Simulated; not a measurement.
# Bi2K2F12, a composed functional: a self-consistent calculation at fixed positions

Program: an electronic-structure code (development build), plane waves with its own PAW datasets. The cell is strained, with displaced atoms. It was generated, and needn't be a real material.

## Input

Lengths are in Å, energies in eV and positions fractional. Keys for the starting density, mixing and convergence are left out.

```yaml
crystal:
  lattice:
    - [5.196089, 0.0374, -0.05566]
    - [0.0374, 5.388147, -0.035119]
    - [-0.106801, -0.067386, 9.785517]
  atoms:
    - { symbol: Bi, position: [0.013176, 0.010476, 0.245516] }
    - { symbol: Bi, position: [0.979619, 0.009505, 0.749364] }
    - { symbol: K, position: [0.488783, 0.497789, 0.000859] }
    - { symbol: K, position: [0.485747, 0.500329, 0.500856] }
    - { symbol: F, position: [0.28138, 0.717632, 0.254978] }
    - { symbol: F, position: [0.716915, 0.707363, 0.751847] }
    - { symbol: F, position: [0.705939, 0.28706, 0.252621] }
    - { symbol: F, position: [0.284724, 0.275221, 0.759417] }
    - { symbol: F, position: [0.283981, 0.132623, 0.108041] }
    - { symbol: F, position: [0.124648, 0.729381, 0.892227] }
    - { symbol: F, position: [0.72652, 0.857929, 0.113763] }
    - { symbol: F, position: [0.86643, 0.280576, 0.888072] }
    - { symbol: F, position: [0.725535, 0.12927, 0.608736] }
    - { symbol: F, position: [0.877954, 0.717716, 0.390426] }
    - { symbol: F, position: [0.268946, 0.862466, 0.6139] }
    - { symbol: F, position: [0.13324, 0.280419, 0.392576] }
kpoints:
  mp_grid: { grid: [4, 4, 2], shift: [0.5, 0.5, 0.0] }
magnetization:
  spin_polarized: false
scf:
  occupations: { method: fermi_dirac }
  lower_state_search: "off"
hamiltonian:
  pseudopotentials: { kind: paw }
  xc: { exchange: { slater: 0.13, b88: 0.87 }, correlation: vwn5 }
basis:
  ecutwfc: 420
```

## Result

- Free energy: -37861.8280 eV per cell, -2366.3643 eV per atom (its zero depends on the PAW datasets)
- Energy extrapolated to zero smearing: -37861.8248 eV per cell
- Valence electrons: 132
- k-points at the start of the run: 16
- Spin: not polarised

Electrons near each atom are the smooth valence density's integral over a sphere (radii in Å: Bi 1.40, K 1.40, F 0.96). The spheres may overlap, only waves up to 11 Å⁻¹ are summed, and the values aren't ionic charges.

| Atom | Electrons |
|---|---|
| Bi 1 | 12.69 |
| Bi 2 | 12.78 |
| K 3 | 7.86 |
| K 4 | 7.86 |
| F 5 | 6.65 |
| F 6 | 6.63 |
| F 7 | 6.62 |
| F 8 | 6.64 |
| F 9 | 6.66 |
| F 10 | 6.63 |
| F 11 | 6.65 |
| F 12 | 6.67 |
| F 13 | 6.69 |
| F 14 | 6.61 |
| F 15 | 6.64 |
| F 16 | 6.65 |

Long-wave Fourier components of the smooth valence density, as its integral over the cell times exp(-iG·r), in electrons:

| h k l | d, Å | Re | Im |
|---|---|---|---|
| 0 0 1 | 9.783 | 0.42 | 0.12 |
| 0 1 0 | 5.387 | 15.5 | -0.98 |
| 1 0 0 | 5.195 | 16.4 | -0.77 |
| 0 0 2 | 4.892 | -24.3 | 0.63 |
| 0 1 -1 | 4.746 | 0.17 | -0.84 |
| 0 1 1 | 4.693 | 0.72 | 0.20 |
| 1 0 -1 | 4.630 | 1.94 | -0.51 |
| 1 0 1 | 4.548 | -2.59 | 0.69 |
| 1 1 0 | 3.766 | 26.1 | 0.71 |
| 1 -1 0 | 3.714 | 26.0 | -0.18 |
| 0 1 -2 | 3.646 | -23.8 | 21.2 |
| 1 0 -2 | 3.600 | -22.4 | -20.8 |
| 0 1 2 | 3.598 | -21.8 | -19.6 |
| 1 1 -1 | 3.544 | -0.12 | -0.31 |

This state isn't known to be the ground state.
